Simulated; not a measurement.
# BiO, r2SCAN: a self-consistent calculation at fixed positions

Program: an electronic-structure code (development build), plane waves with its own PAW datasets. The system is an isolated atom, molecule or cluster in a periodic box.

## Input

Lengths are in Å, energies in eV and positions fractional. Keys for the starting density, mixing and convergence are left out.

```yaml
crystal:
  lattice:
    - [10.892027, 0.0, 0.0]
    - [0.0, 12.090561, 0.0]
    - [0.0, 0.0, 11.151463]
  atoms:
    - { symbol: Bi, position: [0.096438, 0.838008, 0.882245] }
    - { symbol: O, position: [0.945941, 0.744604, 0.978734] }
kpoints:
  mp_grid: { grid: [1, 1, 1], shift: [0.0, 0.0, 0.0] }
magnetization:
  spin_polarized: false
scf:
  occupations: { method: gaussian, width: 0.1613 }
  lower_state_search: "off"
hamiltonian:
  pseudopotentials: { kind: paw }
  xc: r2scan
basis:
  ecutwfc: 500
```

## Result

- Free energy: -12974.1923 eV per cell, -6487.0962 eV per atom (its zero depends on the PAW datasets)
- Energy extrapolated to zero smearing: -12974.1198 eV per cell
- Valence electrons: 21
- k-points at the start of the run: 1
- Spin: not polarised

Electrons near each atom are the smooth valence density's integral over a sphere (radii in Å: Bi 1.40, O 0.95). The spheres may overlap, only waves up to 11 Å⁻¹ are summed, and the values aren't ionic charges.

| Atom | Electrons |
|---|---|
| Bi 1 | 12.60 |
| O 2 | 5.31 |

Long-wave Fourier components of the smooth valence density, as its integral over the cell times exp(-iG·r), in electrons:

| h k l | d, Å | Re | Im |
|---|---|---|---|
| 0 1 0 | 12.091 | 7.08 | 18.1 |
| 0 0 1 | 11.152 | 16.4 | 10.1 |
| 1 0 0 | 10.892 | 17.2 | -5.75 |
| 0 1 1 | 8.197 | -3.47 | 19.0 |
| 0 1 -1 | 8.197 | 13.3 | 9.70 |
| 1 1 0 | 8.092 | 9.84 | 11.0 |
| 1 -1 0 | 8.092 | 1.14 | -19.0 |
| 1 0 1 | 7.792 | 18.3 | 4.51 |
| 1 0 -1 | 7.792 | 8.86 | -11.5 |
| 1 1 1 | 6.550 | 2.23 | 16.6 |
| 1 1 -1 | 6.550 | 10.4 | 1.72 |
| 1 -1 1 | 6.550 | 10.5 | -15.0 |
| 1 -1 -1 | 6.550 | -7.92 | -14.6 |
| 0 2 0 | 6.045 | -11.3 | 10.5 |

This state isn't known to be the ground state.
